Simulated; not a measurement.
# Ga4Se8Cd2, PBE: a self-consistent calculation at fixed positions

Program: an electronic-structure code (development build), plane waves with its own PAW datasets. The cell is strained, with displaced atoms. It was generated, and needn't be a real material.

## Input

Lengths are in Å, energies in eV and positions fractional. Keys for the starting density, mixing and convergence are left out.

```yaml
crystal:
  lattice:
    - [-2.77997, 7.648459, 5.032096]
    - [5.45986, 0.001725, -0.054405]
    - [2.783419, 2.732978, -5.314852]
  atoms:
    - { symbol: Ga, position: [0.375819, 0.25018, 0.874165] }
    - { symbol: Ga, position: [0.878014, 0.252495, 0.379776] }
    - { symbol: Se, position: [0.186482, 0.444479, 0.89865] }
    - { symbol: Se, position: [0.683712, 0.435934, 0.393943] }
    - { symbol: Se, position: [0.283407, 0.086913, 0.566326] }
    - { symbol: Se, position: [0.777648, 0.089833, 0.065064] }
    - { symbol: Se, position: [0.46207, 0.856526, 0.163142] }
    - { symbol: Se, position: [0.959185, 0.852829, 0.665455] }
    - { symbol: Se, position: [0.076456, 0.62923, 0.361214] }
    - { symbol: Se, position: [0.581368, 0.625444, 0.871] }
    - { symbol: Ga, position: [0.248409, 0.501558, 0.248774] }
    - { symbol: Ga, position: [0.752288, 0.500894, 0.752367] }
    - { symbol: Cd, position: [0.002406, 0.002939, 0.993527] }
    - { symbol: Cd, position: [0.497601, 0.005369, 0.491053] }
kpoints:
  mp_grid: { grid: [2, 4, 3], shift: [0.5, 0.0, 0.0] }
magnetization:
  spin_polarized: false
scf:
  occupations: { method: fermi_dirac }
  lower_state_search: "off"
hamiltonian:
  pseudopotentials: { kind: paw }
  xc: pbe
basis:
  ecutwfc: 420
```

## Result

- Free energy: -75399.0027 eV per cell, -5385.6430 eV per atom (its zero depends on the PAW datasets)
- Energy extrapolated to zero smearing: -75399.0026 eV per cell
- Valence electrons: 220
- k-points at the start of the run: 12
- Spin: not polarised

Electrons near each atom are the smooth valence density's integral over a sphere (radii in Å: Ga 1.40, Se 1.40, Cd 1.40). The spheres may overlap, only waves up to 11 Å⁻¹ are summed, and the values aren't ionic charges.

| Atom | Electrons |
|---|---|
| Ga 1 | 12.22 |
| Ga 2 | 12.25 |
| Se 3 | 15.22 |
| Se 4 | 15.23 |
| Se 5 | 15.22 |
| Se 6 | 15.19 |
| Se 7 | 15.19 |
| Se 8 | 15.22 |
| Se 9 | 15.24 |
| Se 10 | 15.20 |
| Ga 11 | 12.40 |
| Ga 12 | 12.43 |
| Cd 13 | 19.03 |
| Cd 14 | 19.06 |

Long-wave Fourier components of the smooth valence density, as its integral over the cell times exp(-iG·r), in electrons:

| h k l | d, Å | Re | Im |
|---|---|---|---|
| 1 0 0 | 9.093 | -0.22 | 0.00 |
| 0 0 1 | 5.920 | 1.13 | -0.69 |
| 1 0 -1 | 5.210 | 7.25 | -1.08 |
| 1 -1 -1 | 4.876 | 6.64 | -5.02 |
| 0 1 0 | 4.796 | 6.98 | -5.93 |
| 0 1 1 | 4.750 | -0.93 | 1.26 |
| 1 0 1 | 4.745 | 5.46 | -1.10 |
| 1 -1 0 | 4.714 | -1.29 | -1.80 |
| 2 0 0 | 4.546 | 7.02 | 2.56 |
| 2 -1 -1 | 3.953 | 0.99 | -1.16 |
| 1 1 0 | 3.889 | -0.49 | 0.53 |
| 2 0 -1 | 3.798 | 0.91 | -1.49 |
| 2 -1 0 | 3.760 | 26.9 | 2.16 |
| 1 1 1 | 3.759 | 26.5 | 0.25 |

This state isn't known to be the ground state.
